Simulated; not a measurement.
# Y3Ag3Mg3, a composed functional: a self-consistent calculation at fixed positions

Program: an electronic-structure code (development build), plane waves with its own PAW datasets. The cell is a known structure type with other elements put in, at an estimated volume, with no exact symmetry. It was generated, and needn't be a real material.

## Input

Lengths are in Å, energies in eV and positions fractional. Keys for the starting density, mixing and convergence are left out.

```yaml
crystal:
  lattice:
    - [3.91348474, 6.75171878, -0.04817126]
    - [-3.84534526, 6.71237805, -0.01574093]
    - [-0.01751691, -0.01993092, 4.20581834]
  atoms:
    - { symbol: "Y", position: [0.586184, 0.413738, 0.543906] }
    - { symbol: "Y", position: [0.428704, 0.991206, 0.463118] }
    - { symbol: "Y", position: [0.985991, 0.57902, 0.466892] }
    - { symbol: Ag, position: [0.331873, 0.321261, 0.87798] }
    - { symbol: Ag, position: [0.688631, 0.667214, 0.029052] }
    - { symbol: Ag, position: [0.01657, 0.99792, 0.470489] }
    - { symbol: Mg, position: [0.214285, 0.770659, 0.977137] }
    - { symbol: Mg, position: [0.759152, 0.014206, 0.050452] }
    - { symbol: Mg, position: [0.029729, 0.226583, 0.004717] }
kpoints:
  mp_grid: { grid: [3, 3, 4], shift: [0.5, 0.0, 0.5] }
magnetization:
  spin_polarized: false
scf:
  occupations: { method: fermi_dirac }
  lower_state_search: "off"
hamiltonian:
  pseudopotentials: { kind: paw }
  xc: { exchange: { pbe: 0.6, b88: 0.4 }, correlation: pbe }
basis:
  ecutwfc: 420
```

## Result

- Free energy: -40131.9385 eV per cell, -4459.1043 eV per atom (its zero depends on the PAW datasets)
- Energy extrapolated to zero smearing: -40131.7909 eV per cell
- Valence electrons: 120
- k-points at the start of the run: 18
- Spin: not polarised

Electrons near each atom are the smooth valence density's integral over a sphere (radii in Å: Y 1.40, Ag 1.40, Mg 1.40). The spheres may overlap, only waves up to 11 Å⁻¹ are summed, and the values aren't ionic charges.

| Atom | Electrons |
|---|---|
| Y 1 | 8.75 |
| Y 2 | 8.79 |
| Y 3 | 8.80 |
| Ag 4 | 18.17 |
| Ag 5 | 18.15 |
| Ag 6 | 18.20 |
| Mg 7 | 8.97 |
| Mg 8 | 8.99 |
| Mg 9 | 9.00 |

Long-wave Fourier components of the smooth valence density, as its integral over the cell times exp(-iG·r), in electrons:

| h k l | d, Å | Re | Im |
|---|---|---|---|
| 1 0 0 | 6.752 | 6.73 | -0.75 |
| 1 1 0 | 6.732 | -0.62 | -1.00 |
| 0 1 0 | 6.693 | 6.06 | -1.02 |
| 0 0 1 | 4.206 | 14.1 | 2.22 |
| 2 1 0 | 3.902 | 28.1 | -8.16 |
| 1 -1 0 | 3.879 | 30.2 | -4.25 |
| 1 2 0 | 3.868 | 30.8 | 1.55 |
| 1 0 -1 | 3.589 | -22.7 | 11.0 |
| 1 1 -1 | 3.582 | -6.52 | 1.18 |
| 0 1 1 | 3.565 | -0.24 | -7.75 |
| 0 1 -1 | 3.557 | -22.5 | 11.4 |
| 1 1 1 | 3.552 | -23.4 | -2.33 |
| 1 0 1 | 3.551 | 2.83 | -5.06 |
| 2 0 0 | 3.376 | 1.49 | -5.32 |

This state isn't known to be the ground state.
